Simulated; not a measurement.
# H8N4Na4, a composed functional: a self-consistent calculation at fixed positions

Program: an electronic-structure code (development build), plane waves with its own PAW datasets. The cell is disordered. It was generated, and needn't be a real material.

## Input

Lengths are in Å, energies in eV and positions fractional. Keys for the starting density, mixing and convergence are left out.

```yaml
crystal:
  lattice:
    - [5.335602, 0.835571, -0.042214]
    - [0.694925, 6.112668, 0.632663]
    - [-0.428279, -0.497614, 6.052199]
  atoms:
    - { symbol: H, position: [0.744247, 0.23804, 0.870204] }
    - { symbol: H, position: [0.879357, 0.096672, 0.714298] }
    - { symbol: H, position: [0.282183, 0.293641, 0.803632] }
    - { symbol: H, position: [0.129473, 0.948945, 0.712448] }
    - { symbol: H, position: [0.189832, 0.150399, 0.550508] }
    - { symbol: H, position: [0.438503, 0.619982, 0.460695] }
    - { symbol: H, position: [0.594744, 0.788041, 0.302781] }
    - { symbol: H, position: [0.40904, 0.151141, 0.424686] }
    - { symbol: "N", position: [0.34806, 0.524943, 0.694861] }
    - { symbol: "N", position: [0.385834, 0.89449, 0.510241] }
    - { symbol: "N", position: [0.09396, 0.72828, 0.885714] }
    - { symbol: "N", position: [0.10813, 0.72519, 0.399448] }
    - { symbol: Na, position: [0.065028, 0.105146, 0.171308] }
    - { symbol: Na, position: [0.464442, 0.429583, 0.126646] }
    - { symbol: Na, position: [0.869817, 0.479258, 0.621027] }
    - { symbol: Na, position: [0.59603, 0.912069, 0.918701] }
kpoints:
  mp_grid: { grid: [4, 3, 3], shift: [0.0, 0.0, 0.0] }
magnetization:
  spin_polarized: false
scf:
  occupations: { method: cold, width: 0.06 }
  lower_state_search: "off"
hamiltonian:
  pseudopotentials: { kind: paw }
  xc: { exchange: slater, correlation: lyp }
total_charge: 1
basis:
  ecutwfc: 420
```

## Result

- Free energy: -7398.9801 eV per cell, -462.4363 eV per atom (its zero depends on the PAW datasets)
- Energy extrapolated to zero smearing: -7398.9807 eV per cell
- Valence electrons: 63
- k-points at the start of the run: 19
- Spin: not polarised

Electrons near each atom are the smooth valence density's integral over a sphere (radii in Å: H 0.66, N 1.02, Na 1.40). The spheres may overlap, only waves up to 11 Å⁻¹ are summed, and the values aren't ionic charges.

| Atom | Electrons |
|---|---|
| H 1 | 0.52 |
| H 2 | 0.45 |
| H 3 | 0.47 |
| H 4 | 0.44 |
| H 5 | 0.47 |
| H 6 | 0.46 |
| H 7 | 0.44 |
| H 8 | 0.46 |
| N 9 | 4.20 |
| N 10 | 4.29 |
| N 11 | 4.21 |
| N 12 | 4.15 |
| Na 13 | 8.22 |
| Na 14 | 8.26 |
| Na 15 | 8.27 |
| Na 16 | 8.21 |

Long-wave Fourier components of the smooth valence density, as its integral over the cell times exp(-iG·r), in electrons:

| h k l | d, Å | Re | Im |
|---|---|---|---|
| 0 0 1 | 6.059 | 2.24 | 3.61 |
| 0 1 0 | 5.962 | -2.36 | 5.46 |
| 1 0 0 | 5.186 | -1.06 | -7.32 |
| 1 1 0 | 4.557 | 4.14 | -2.28 |
| 0 1 1 | 4.333 | 0.22 | -8.36 |
| 0 1 -1 | 4.171 | 12.7 | 1.42 |
| 1 0 -1 | 4.143 | -0.18 | 2.93 |
| 1 0 1 | 3.764 | -12.0 | 2.03 |
| 1 1 -1 | 3.744 | 4.05 | 17.7 |
| 1 1 1 | 3.548 | 1.19 | -1.23 |
| 1 -1 0 | 3.482 | -0.21 | 0.53 |
| 1 -1 -1 | 3.140 | 12.7 | 21.2 |
| 0 0 2 | 3.029 | 1.39 | -8.03 |
| 0 2 0 | 2.981 | 11.6 | 5.29 |

This state isn't known to be the ground state.
